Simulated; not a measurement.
# F, r2SCAN: a self-consistent calculation at fixed positions

Program: an electronic-structure code (development build), plane waves with its own PAW datasets. The system is an isolated atom, molecule or cluster in a periodic box.

## Input

Lengths are in Å, energies in eV and positions fractional. Keys for the starting density, mixing and convergence are left out.

```yaml
crystal:
  lattice:
    - [10.827507, 0.0, 0.0]
    - [0.0, 8.436465, 0.0]
    - [0.0, 0.0, 8.437627]
  atoms:
    - { symbol: F, position: [0.97613, 0.11158, 0.495539] }
kpoints:
  mp_grid: { grid: [1, 1, 1], shift: [0.0, 0.0, 0.0] }
magnetization:
  spin_polarized: false
scf:
  occupations: { method: fermi_dirac, width: 0.1001 }
  lower_state_search: "off"
hamiltonian:
  pseudopotentials: { kind: paw }
  xc: r2scan
basis:
  ecutwfc: 500
```

## Result

- Free energy: -804.8863 eV per cell, -804.8863 eV per atom (its zero depends on the PAW datasets)
- Energy extrapolated to zero smearing: -804.7510 eV per cell
- Valence electrons: 7
- k-points at the start of the run: 1
- Spin: not polarised

Electrons near each atom are the smooth valence density's integral over a sphere (radii in Å: F 0.96). The spheres may overlap, only waves up to 11 Å⁻¹ are summed, and the values aren't ionic charges.

| Atom | Electrons |
|---|---|
| F 1 | 6.26 |

Long-wave Fourier components of the smooth valence density, as its integral over the cell times exp(-iG·r), in electrons:

| h k l | d, Å | Re | Im |
|---|---|---|---|
| 1 0 0 | 10.828 | 6.76 | 1.02 |
| 0 0 1 | 8.438 | -6.73 | -0.19 |
| 0 1 0 | 8.437 | 5.15 | -4.35 |
| 1 0 1 | 6.655 | -6.48 | -1.17 |
| 1 0 -1 | 6.655 | -6.53 | -0.80 |
| 1 1 0 | 6.655 | 5.61 | -3.45 |
| 1 -1 0 | 6.655 | 4.34 | 4.95 |
| 0 1 1 | 5.966 | -5.07 | 4.05 |
| 0 1 -1 | 5.966 | -4.84 | 4.32 |
| 2 0 0 | 5.414 | 6.10 | 1.89 |
| 1 1 1 | 5.225 | -5.49 | 3.17 |
| 1 1 -1 | 5.225 | -5.31 | 3.47 |
| 1 -1 1 | 5.225 | -4.05 | -4.88 |
| 1 -1 -1 | 5.225 | -4.31 | -4.65 |

This state isn't known to be the ground state.
